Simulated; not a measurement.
# Si4IFe6, r2SCAN: a self-consistent calculation at fixed positions

Program: an electronic-structure code (development build), plane waves with its own PAW datasets. The cell is a slab in vacuum. It was generated, and needn't be a real material.

## Input

Lengths are in Å, energies in eV and positions fractional. Keys for the starting density, mixing and convergence are left out.

```yaml
crystal:
  lattice:
    - [5.271036, 0.0, 0.0]
    - [-2.654977, -4.591925, 0.0]
    - [0.0, 0.0, 19.506472]
  atoms:
    - { symbol: Si, position: [0.73958, 0.273451, 0.054693] }
    - { symbol: Si, position: [0.368945, 0.602132, 0.046951] }
    - { symbol: I, position: [0.051703, 0.949567, 0.048866] }
    - { symbol: Fe, position: [0.554253, 0.470625, 0.153405] }
    - { symbol: Fe, position: [0.085803, 0.472529, 0.155377] }
    - { symbol: Fe, position: [0.55214, 0.949939, 0.167217] }
    - { symbol: Fe, position: [0.909697, 0.134098, 0.29363] }
    - { symbol: Fe, position: [0.883112, 0.625213, 0.289646] }
    - { symbol: Fe, position: [0.415189, 0.202008, 0.284906] }
    - { symbol: Si, position: [0.045598, 0.992117, 0.180406] }
    - { symbol: Si, position: [0.386197, 0.651628, 0.27156] }
kpoints:
  mp_grid: { grid: [4, 4, 1], shift: [0.0, 0.0, 0.0] }
magnetization:
  spin_polarized: false
scf:
  occupations: { method: fermi_dirac }
  lower_state_search: "off"
hamiltonian:
  pseudopotentials: { kind: paw }
  xc: r2scan
basis:
  ecutwfc: 500
```

## Result

- Free energy: -36984.1846 eV per cell, -3362.1986 eV per atom (its zero depends on the PAW datasets)
- Energy extrapolated to zero smearing: -36983.7828 eV per cell
- Valence electrons: 129
- k-points at the start of the run: 10
- Spin: not polarised

Electrons near each atom are the smooth valence density's integral over a sphere (radii in Å: Si 1.40, I 1.40, Fe 1.40). The spheres may overlap, only waves up to 11 Å⁻¹ are summed, and the values aren't ionic charges.

| Atom | Electrons |
|---|---|
| Si 1 | 3.03 |
| Si 2 | 3.02 |
| I 3 | 15.12 |
| Fe 4 | 15.62 |
| Fe 5 | 15.73 |
| Fe 6 | 15.66 |
| Fe 7 | 15.39 |
| Fe 8 | 15.39 |
| Fe 9 | 15.48 |
| Si 10 | 3.38 |
| Si 11 | 3.25 |

Long-wave Fourier components of the smooth valence density, as its integral over the cell times exp(-iG·r), in electrons:

| h k l | d, Å | Re | Im |
|---|---|---|---|
| 0 0 1 | 19.506 | 38.6 | -101 |
| 0 0 2 | 9.753 | -46.5 | -35.3 |
| 0 0 3 | 6.502 | -2.98 | 12.7 |
| 0 0 4 | 4.877 | 3.12 | -20.0 |
| 0 1 0 | 4.592 | 0.85 | -9.01 |
| 1 -1 0 | 4.580 | 5.68 | -7.67 |
| 1 0 0 | 4.563 | 6.96 | 5.73 |
| 0 1 1 | 4.470 | -9.41 | 9.09 |
| 0 1 -1 | 4.470 | 11.9 | 1.72 |
| 1 -1 1 | 4.459 | -1.11 | 1.00 |
| 1 -1 -1 | 4.459 | 8.07 | 1.75 |
| 1 0 1 | 4.443 | 8.96 | -6.17 |
| 1 0 -1 | 4.443 | -6.70 | -4.53 |
| 0 1 2 | 4.154 | 14.6 | 19.9 |

This state isn't known to be the ground state.
